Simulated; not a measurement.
# Br2O2Tm2, PBE0: a self-consistent calculation at fixed positions

Program: an electronic-structure code (development build), plane waves with its own PAW datasets. The cell is a known structure type with other elements put in, at an estimated volume. It was generated, and needn't be a real material.

## Input

Lengths are in Å, energies in eV and positions fractional. Keys for the starting density, mixing and convergence are left out.

```yaml
crystal:
  lattice:
    - [3.90158, 0.0, 0.0]
    - [0.0, 3.90158, 0.0]
    - [0.0, 0.0, 7.817006]
  atoms:
    - { symbol: Br, position: [0.5, 0.0, 0.655] }
    - { symbol: Br, position: [0.0, 0.5, 0.345] }
    - { symbol: O, position: [0.0, 0.0, 0.0] }
    - { symbol: O, position: [0.5, 0.5, 0.0] }
    - { symbol: Tm, position: [0.5, 0.0, 0.1464], spin: 2.0 }
    - { symbol: Tm, position: [0.0, 0.5, 0.8536], spin: -2.0 }
kpoints:
  mp_grid: { grid: [5, 5, 3], shift: [0, 0, 0] }
magnetization:
  spin_polarized: true
scf:
  occupations: { method: fermi_dirac, width: 0.0104 }
hamiltonian:
  pseudopotentials: { kind: paw }
  xc: pbe0
basis:
  ecutwfc: 420
```

## Result

- Free energy: -32534.3824 eV per cell, -5422.3971 eV per atom (its zero depends on the PAW datasets)
- Energy extrapolated to zero smearing: -32534.3824 eV per cell
- Valence electrons: 72
- k-points at the start of the run: 12
- Spin: collinear
- Total spin moment of the cell: about 0.0 μB

Electrons near each atom are the smooth valence density's integral over a sphere (radii in Å: Br 1.40, O 0.95, Tm 1.40). The spheres may overlap, only waves up to 11 Å⁻¹ are summed, and the values aren't ionic charges. The spin moments are the program's own, from other spheres that don't overlap.

| Atom | Electrons | Spin moment, μB |
|---|---|---|
| Br 1 | 6.16 | 0.00 |
| Br 2 | 6.16 | 0.00 |
| O 3 | 5.77 | 0.00 |
| O 4 | 5.77 | 0.00 |
| Tm 5 | 20.70 | 1.98 |
| Tm 6 | 20.70 | -1.98 |

Long-wave Fourier components of the smooth valence density, as its integral over the cell times exp(-iG·r), in electrons:

| h k l | d, Å | Re | Im |
|---|---|---|---|
| 0 0 1 | 7.817 | 30.5 | 0.00 |
| 0 0 2 | 3.909 | -1.90 | 0.00 |
| 0 1 1 | 3.491 | 0.00 | -20.6 |
| 0 1 -1 | 3.491 | 0.00 | 20.6 |
| 1 0 1 | 3.491 | 0.00 | 20.6 |
| 1 0 -1 | 3.491 | 0.00 | -20.6 |
| 0 1 2 | 2.761 | 0.00 | -33.1 |
| 0 1 -2 | 2.761 | 0.00 | 33.1 |
| 1 0 2 | 2.761 | 0.00 | 33.1 |
| 1 0 -2 | 2.761 | 0.00 | -33.1 |
| 1 1 0 | 2.759 | -25.7 | 0.00 |
| 1 -1 0 | 2.759 | -25.7 | 0.00 |
| 0 0 3 | 2.606 | -14.3 | 0.00 |
| 1 1 1 | 2.602 | -6.66 | 0.00 |

This state isn't known to be the ground state. A hybrid can settle in a wrong state on a partly filled d or f shell, so these values are doubtful.
